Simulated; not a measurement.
# F4Mn4Zr4, PBEsol +U: a self-consistent calculation at fixed positions

Program: an electronic-structure code (development build), plane waves with its own PAW datasets. The cell is a known structure type with other elements put in, at an estimated volume. It was generated, and needn't be a real material.

## Input

Lengths are in Å, energies in eV and positions fractional. Keys for the starting density, mixing and convergence are left out.

```yaml
crystal:
  lattice:
    - [7.09596494, 0.0, 0.0]
    - [0.0, 3.54798247, 0.0]
    - [0.0, 0.0, 6.50248445]
  atoms:
    - { symbol: F, position: [0.0, 0.5, 0.1884] }
    - { symbol: F, position: [0.5, 0.5, 0.1884] }
    - { symbol: F, position: [0.25, 0.0, 0.8116] }
    - { symbol: F, position: [0.75, 0.0, 0.8116] }
    - { symbol: Mn, position: [0.0, 0.0, 0.0] }
    - { symbol: Mn, position: [0.5, 0.0, 0.0] }
    - { symbol: Mn, position: [0.25, 0.5, 0.0] }
    - { symbol: Mn, position: [0.75, 0.5, 0.0] }
    - { symbol: Zr, position: [0.0, 0.5, 0.6434] }
    - { symbol: Zr, position: [0.5, 0.5, 0.6434] }
    - { symbol: Zr, position: [0.25, 0.0, 0.3566] }
    - { symbol: Zr, position: [0.75, 0.0, 0.3566] }
kpoints:
  mp_grid: { grid: [3, 5, 3], shift: [0.5, 0.5, 0.0] }
magnetization:
  spin_polarized: true
scf:
  occupations: { method: fermi_dirac, width: 0.0108 }
hamiltonian:
  pseudopotentials: { kind: paw }
  xc: pbesol
  hubbard:
    projectors: all-electron-ortho-atomic
    sites: [{ species: Mn, l: d, u_eff: 3.2 }, { species: F, l: p, u_eff: 0.0 }]
    v: [{ species: [Mn, F], l: [d, p], v: 0.95, r_cut: 2.587 }]
total_charge: -1
basis:
  ecutwfc: 420
```

## Result

- Free energy: -35159.6887 eV per cell, -2929.9741 eV per atom (its zero depends on the PAW datasets)
- Energy extrapolated to zero smearing: -35159.6870 eV per cell
- Valence electrons: 137
- k-points at the start of the run: 23 (the crystal's symmetry wasn't imposed)
- Spin: collinear
- Total spin moment of the cell: about 13.1 μB

Electrons near each atom are the smooth valence density's integral over a sphere (radii in Å: F 0.96, Mn 1.40, Zr 1.40). The spheres may overlap, only waves up to 11 Å⁻¹ are summed, and the values aren't ionic charges. The spin moments are the program's own, from other spheres that don't overlap.

| Atom | Electrons | Spin moment, μB |
|---|---|---|
| F 1 | 6.73 | 0.09 |
| F 2 | 6.73 | 0.09 |
| F 3 | 6.73 | 0.09 |
| F 4 | 6.73 | 0.09 |
| Mn 5 | 14.90 | 3.22 |
| Mn 6 | 14.90 | 3.22 |
| Mn 7 | 14.85 | 3.46 |
| Mn 8 | 14.85 | 3.46 |
| Zr 9 | 10.17 | -0.36 |
| Zr 10 | 10.17 | -0.36 |
| Zr 11 | 10.17 | -0.36 |
| Zr 12 | 10.17 | -0.36 |

Long-wave Fourier components of the smooth valence density, as its integral over the cell times exp(-iG·r), in electrons:

| h k l | d, Å | Re | Im |
|---|---|---|---|
| 0 0 1 | 6.503 | 39.6 | 0.00 |
| 0 0 2 | 3.251 | 22.5 | 0.01 |
| 0 1 1 | 3.115 | 0.05 | 0.52 |
| 0 1 -1 | 3.115 | 0.05 | -0.52 |
| 2 0 1 | 3.115 | 0.05 | -0.52 |
| 2 0 -1 | 3.115 | 0.05 | 0.52 |
| 2 1 0 | 2.509 | -1.09 | 0.00 |
| 2 -1 0 | 2.509 | -1.09 | 0.00 |
| 0 1 2 | 2.397 | 0.13 | 29.7 |
| 0 1 -2 | 2.397 | 0.13 | -29.7 |
| 2 0 2 | 2.397 | 0.13 | -29.7 |
| 2 0 -2 | 2.397 | 0.13 | 29.7 |
| 2 1 1 | 2.341 | 38.1 | 0.00 |
| 2 1 -1 | 2.341 | 38.1 | 0.00 |

This state isn't known to be the ground state.
